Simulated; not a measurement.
# Mg4Ge2O8, PBE: a self-consistent calculation at fixed positions

Program: an electronic-structure code (development build), plane waves with its own PAW datasets. The cell matches entry 9010486 of the Crystallography Open Database, at 0.982 times its volume per atom.

## Input

Lengths are in Å, energies in eV and positions fractional. Keys for the starting density, mixing and convergence are left out.

```yaml
crystal:
  lattice:
    - [0.0, 4.097458, 4.097458]
    - [4.097458, 0.0, 4.097458]
    - [4.097458, 4.097458, 0.0]
  atoms:
    - { symbol: Mg, position: [0.0, 0.0, 0.0] }
    - { symbol: Mg, position: [0.5, 0.0, 0.0] }
    - { symbol: Mg, position: [0.0, 0.0, 0.5] }
    - { symbol: Mg, position: [0.0, 0.5, 0.0] }
    - { symbol: Ge, position: [0.625, 0.625, 0.625] }
    - { symbol: Ge, position: [0.375, 0.375, 0.375] }
    - { symbol: O, position: [0.7498, 0.7498, 0.2506] }
    - { symbol: O, position: [0.2502, 0.7494, 0.2502] }
    - { symbol: O, position: [0.7498, 0.7498, 0.7498] }
    - { symbol: O, position: [0.7494, 0.2502, 0.2502] }
    - { symbol: O, position: [0.7498, 0.2506, 0.7498] }
    - { symbol: O, position: [0.2502, 0.2502, 0.7494] }
    - { symbol: O, position: [0.2506, 0.7498, 0.7498] }
    - { symbol: O, position: [0.2502, 0.2502, 0.2502] }
kpoints:
  mp_grid: { grid: [4, 4, 4], shift: [0.0, 0.0, 0.0] }
magnetization:
  spin_polarized: false
scf:
  occupations: { method: fermi_dirac }
  lower_state_search: "off"
hamiltonian:
  pseudopotentials: { kind: paw }
  xc: pbe
basis:
  ecutwfc: 420
```

## Result

- Free energy: -20836.9744 eV per cell, -1488.3553 eV per atom (its zero depends on the PAW datasets)
- Energy extrapolated to zero smearing: -20836.9744 eV per cell
- Valence electrons: 116
- k-points at the start of the run: 8
- Spin: not polarised

Electrons near each atom are the smooth valence density's integral over a sphere (radii in Å: Mg 1.40, Ge 1.40, O 0.95). The spheres may overlap, only waves up to 11 Å⁻¹ are summed, and the values aren't ionic charges.

| Atom | Electrons |
|---|---|
| Mg 1 | 9.96 |
| Mg 2 | 9.96 |
| Mg 3 | 9.96 |
| Mg 4 | 9.96 |
| Ge 5 | 14.80 |
| Ge 6 | 14.80 |
| O 7 | 5.84 |
| O 8 | 5.84 |
| O 9 | 5.84 |
| O 10 | 5.84 |
| O 11 | 5.84 |
| O 12 | 5.84 |
| O 13 | 5.84 |
| O 14 | 5.84 |

Long-wave Fourier components of the smooth valence density, as its integral over the cell times exp(-iG·r), in electrons:

| h k l | d, Å | Re | Im |
|---|---|---|---|
| 0 0 1 | 4.731 | 0.38 | 0.00 |
| 0 1 0 | 4.731 | 0.38 | 0.00 |
| 1 0 0 | 4.731 | 0.38 | 0.00 |
| 1 1 1 | 4.731 | -0.38 | 0.00 |
| 0 1 -1 | 2.897 | 18.4 | 0.00 |
| 1 0 -1 | 2.897 | 18.4 | 0.00 |
| 1 1 2 | 2.897 | -18.4 | 0.00 |
| 1 2 1 | 2.897 | -18.4 | 0.00 |
| 1 -1 0 | 2.897 | 18.4 | 0.00 |
| 2 1 1 | 2.897 | -18.4 | 0.00 |
| 0 1 2 | 2.471 | 25.1 | 0.00 |
| 0 2 1 | 2.471 | 25.1 | 0.00 |
| 1 0 2 | 2.471 | 25.1 | 0.00 |
| 1 2 2 | 2.471 | 25.1 | 0.00 |

This state isn't known to be the ground state.
